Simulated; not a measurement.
# In2Sm2Ag4, a composed functional: a self-consistent calculation at fixed positions

Program: an electronic-structure code (development build), plane waves with its own PAW datasets. The cell is a slab in vacuum. It was generated, and needn't be a real material.

## Input

Lengths are in Å, energies in eV and positions fractional. Keys for the starting density, mixing and convergence are left out.

```yaml
crystal:
  lattice:
    - [4.898003, 0.0, 0.0]
    - [2.723869, -4.506927, 0.0]
    - [0.0, 0.0, 23.97946812]
  atoms:
    - { symbol: In, position: [0.054408, 0.132437, 0.39194304] }
    - { symbol: In, position: [0.413368, 0.483259, 0.56304956] }
    - { symbol: Sm, position: [0.795009, 0.771946, 0.48303036] }
    - { symbol: Sm, position: [0.171927, 0.160732, 0.64553009] }
    - { symbol: Ag, position: [0.481931, 0.494975, 0.43265177] }
    - { symbol: Ag, position: [0.831184, 0.785366, 0.60113644] }
    - { symbol: Ag, position: [0.806641, 0.772474, 0.35446991] }
    - { symbol: Ag, position: [0.170467, 0.13334, 0.51905957] }
kpoints:
  mp_grid: { grid: [4, 4, 1], shift: [0.0, 0.0, 0.0] }
magnetization:
  spin_polarized: false
scf:
  occupations: { method: fermi_dirac, width: 0.1089 }
  lower_state_search: "off"
hamiltonian:
  pseudopotentials: { kind: paw }
  xc:
    exchange: { pbe: { weight: 1.0, kappa: 1.095, mu: 0.1579 } }
    correlation: pbe
efield:
  axis: 3
  dipole_correction: true
  amplitude: 0.165
basis:
  ecutwfc: 420
```

## Result

- Free energy: -57616.4169 eV per cell, -7202.0521 eV per atom (its zero depends on the PAW datasets)
- Energy extrapolated to zero smearing: -57615.4173 eV per cell
- Valence electrons: 134
- k-points at the start of the run: 10
- Spin: not polarised

Electrons near each atom are the smooth valence density's integral over a sphere (radii in Å: In 1.40, Sm 1.40, Ag 1.40). The spheres may overlap, only waves up to 11 Å⁻¹ are summed, and the values aren't ionic charges.

| Atom | Electrons |
|---|---|
| In 1 | 11.40 |
| In 2 | 11.50 |
| Sm 3 | 13.77 |
| Sm 4 | 13.67 |
| Ag 5 | 18.07 |
| Ag 6 | 18.17 |
| Ag 7 | 17.92 |
| Ag 8 | 18.12 |

Long-wave Fourier components of the smooth valence density, as its integral over the cell times exp(-iG·r), in electrons:

| h k l | d, Å | Re | Im |
|---|---|---|---|
| 0 0 1 | 23.980 | -110 | -1.58 |
| 0 0 2 | 11.990 | 53.4 | 1.43 |
| 0 0 3 | 7.993 | 0.80 | 0.81 |
| 0 0 4 | 5.995 | -25.7 | -3.54 |
| 0 0 5 | 4.796 | 18.8 | 4.34 |
| 0 1 0 | 4.507 | 4.97 | 12.1 |
| 0 1 1 | 4.429 | 7.38 | -3.89 |
| 0 1 -1 | 4.429 | -10.7 | -13.2 |
| 1 1 0 | 4.412 | -19.6 | -2.87 |
| 1 1 1 | 4.339 | 15.2 | -3.18 |
| 1 1 -1 | 4.339 | 9.76 | 8.27 |
| 0 1 2 | 4.219 | -13.1 | -7.08 |
| 0 1 -2 | 4.219 | 2.98 | 7.58 |
| 1 0 0 | 4.192 | 14.0 | 5.29 |

This state isn't known to be the ground state.
